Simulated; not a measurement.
# Sc6Ge6Ni4, a composed functional: a self-consistent calculation at fixed positions

Program: an electronic-structure code (development build), plane waves with its own PAW datasets. The cell is a known structure type with other elements put in, at an estimated volume. It was generated, and needn't be a real material.

## Input

Lengths are in Å, energies in eV and positions fractional. Keys for the starting density, mixing and convergence are left out.

```yaml
crystal:
  lattice:
    - [4.024787, 0.0, 0.0]
    - [2.012393, -4.900212, 0.0]
    - [0.0, 0.0, -13.070194]
  atoms:
    - { symbol: Sc, position: [0.141, 0.718, 0.75] }
    - { symbol: Sc, position: [0.859, 0.282, 0.25] }
    - { symbol: Ge, position: [0.85, 0.3, 0.75] }
    - { symbol: Ge, position: [0.15, 0.7, 0.25] }
    - { symbol: Ge, position: [0.1203, 0.7594, 0.9596] }
    - { symbol: Ge, position: [0.8797, 0.2406, 0.4596] }
    - { symbol: Ge, position: [0.8797, 0.2406, 0.0404] }
    - { symbol: Ge, position: [0.1203, 0.7594, 0.5404] }
    - { symbol: Sc, position: [0.417, 0.166, 0.8895] }
    - { symbol: Sc, position: [0.583, 0.834, 0.3895] }
    - { symbol: Sc, position: [0.583, 0.834, 0.1105] }
    - { symbol: Sc, position: [0.417, 0.166, 0.6105] }
    - { symbol: Ni, position: [0.7099, 0.5802, 0.9055] }
    - { symbol: Ni, position: [0.2901, 0.4198, 0.4055] }
    - { symbol: Ni, position: [0.2901, 0.4198, 0.0945] }
    - { symbol: Ni, position: [0.7099, 0.5802, 0.5945] }
kpoints:
  mp_grid: { grid: [5, 4, 2], shift: [0.5, 0.0, 0.0] }
magnetization:
  spin_polarized: false
scf:
  occupations: { method: fermi_dirac }
  lower_state_search: "off"
hamiltonian:
  pseudopotentials: { kind: paw }
  xc: { exchange: r2scan, correlation: pbesol }
basis:
  ecutwfc: 500
```

## Result

- Free energy: -62126.3019 eV per cell, -3882.8939 eV per atom (its zero depends on the PAW datasets)
- Energy extrapolated to zero smearing: -62126.1894 eV per cell
- Valence electrons: 222
- k-points at the start of the run: 22
- Spin: not polarised

Electrons near each atom are the smooth valence density's integral over a sphere (radii in Å: Sc 1.40, Ge 1.40, Ni 1.38). The spheres may overlap, only waves up to 11 Å⁻¹ are summed, and the values aren't ionic charges.

| Atom | Electrons |
|---|---|
| Sc 1 | 9.49 |
| Sc 2 | 9.49 |
| Ge 3 | 13.35 |
| Ge 4 | 13.35 |
| Ge 5 | 13.42 |
| Ge 6 | 13.42 |
| Ge 7 | 13.42 |
| Ge 8 | 13.42 |
| Sc 9 | 9.51 |
| Sc 10 | 9.51 |
| Sc 11 | 9.51 |
| Sc 12 | 9.51 |
| Ni 13 | 17.99 |
| Ni 14 | 17.99 |
| Ni 15 | 17.99 |
| Ni 16 | 17.99 |

Long-wave Fourier components of the smooth valence density, as its integral over the cell times exp(-iG·r), in electrons:

| h k l | d, Å | Re | Im |
|---|---|---|---|
| 0 0 2 | 6.535 | 32.1 | 0.00 |
| 0 1 0 | 4.900 | -47.2 | 0.00 |
| 0 1 1 | 4.588 | -4.41 | 0.00 |
| 0 1 -1 | 4.588 | 4.41 | 0.00 |
| 0 1 2 | 3.921 | -4.84 | 0.00 |
| 0 1 -2 | 3.921 | -4.84 | 0.00 |
| 1 0 0 | 3.723 | 13.2 | 0.00 |
| 1 1 0 | 3.723 | 13.2 | 0.00 |
| 1 0 1 | 3.581 | -21.5 | 0.00 |
| 1 0 -1 | 3.581 | 21.5 | 0.00 |
| 1 1 1 | 3.581 | 21.5 | 0.00 |
| 1 1 -1 | 3.581 | -21.5 | 0.00 |
| 0 0 4 | 3.268 | -11.0 | 0.00 |
| 0 1 3 | 3.256 | -41.0 | 0.00 |

This state isn't known to be the ground state.
